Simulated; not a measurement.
# PbSb3Se4I4, a composed functional: a self-consistent calculation at fixed positions

Program: an electronic-structure code (development build), plane waves with its own PAW datasets. The cell is a crystal's, with a point defect. It was generated, and needn't be a real material.

## Input

Lengths are in Å, energies in eV and positions fractional. Keys for the starting density, mixing and convergence are left out.

```yaml
crystal:
  lattice:
    - [8.811892, -0.083281, 0.08258]
    - [-0.039515, 4.169748, 0.003766]
    - [0.098852, 0.009502, 10.295066]
  atoms:
    - { symbol: Pb, position: [0.114521, 0.257817, 0.141289] }
    - { symbol: Sb, position: [0.378163, 0.765132, 0.613577] }
    - { symbol: Sb, position: [0.6107, 0.230381, 0.369801] }
    - { symbol: Sb, position: [0.886027, 0.74565, 0.860654] }
    - { symbol: Se, position: [0.834942, 0.284284, 0.049179] }
    - { symbol: Se, position: [0.666397, 0.755128, 0.546764] }
    - { symbol: Se, position: [0.341625, 0.27339, 0.454017] }
    - { symbol: Se, position: [0.167255, 0.75237, 0.945427] }
    - { symbol: I, position: [0.50949, 0.245421, 0.823369] }
    - { symbol: I, position: [0.992314, 0.753428, 0.325943] }
    - { symbol: I, position: [0.009606, 0.25689, 0.674894] }
    - { symbol: I, position: [0.498564, 0.794236, 0.176821] }
kpoints:
  mp_grid: { grid: [2, 4, 2], shift: [0.5, 0.0, 0.5] }
magnetization:
  spin_polarized: false
scf:
  occupations: { method: fermi_dirac }
  lower_state_search: "off"
hamiltonian:
  pseudopotentials: { kind: paw }
  xc: { exchange: pbe, correlation: lda }
basis:
  ecutwfc: 420
```

## Result

- Free energy: -83957.5909 eV per cell, -6996.4659 eV per atom (its zero depends on the PAW datasets)
- Energy extrapolated to zero smearing: -83957.4995 eV per cell
- Valence electrons: 191
- k-points at the start of the run: 8
- Spin: not polarised

Electrons near each atom are the smooth valence density's integral over a sphere (radii in Å: Pb 1.40, Sb 1.40, Se 1.40, I 1.40). The spheres may overlap, only waves up to 11 Å⁻¹ are summed, and the values aren't ionic charges.

| Atom | Electrons |
|---|---|
| Pb 1 | 12.00 |
| Sb 2 | 12.99 |
| Sb 3 | 13.01 |
| Sb 4 | 12.92 |
| Se 5 | 15.01 |
| Se 6 | 15.02 |
| Se 7 | 15.15 |
| Se 8 | 14.96 |
| I 9 | 15.10 |
| I 10 | 15.16 |
| I 11 | 15.14 |
| I 12 | 15.14 |

Long-wave Fourier components of the smooth valence density, as its integral over the cell times exp(-iG·r), in electrons:

| h k l | d, Å | Re | Im |
|---|---|---|---|
| 0 0 1 | 10.294 | -3.66 | 0.26 |
| 1 0 0 | 8.809 | -1.15 | 0.88 |
| 1 0 1 | 6.757 | 28.3 | 3.79 |
| 1 0 -1 | 6.631 | 26.5 | -0.35 |
| 0 0 2 | 5.147 | 8.39 | 2.04 |
| 1 0 2 | 4.481 | -8.32 | -0.77 |
| 1 0 -2 | 4.408 | 0.33 | -1.61 |
| 2 0 0 | 4.405 | 32.4 | 0.42 |
| 0 1 0 | 4.169 | 1.15 | 1.14 |
| 2 0 1 | 4.078 | -14.0 | -2.43 |
| 2 0 -1 | 4.022 | 11.5 | 0.95 |
| 0 1 1 | 3.867 | -2.90 | -2.18 |
| 0 1 -1 | 3.861 | 0.25 | 1.82 |
| 1 -1 0 | 3.796 | -7.27 | -2.65 |

This state isn't known to be the ground state.
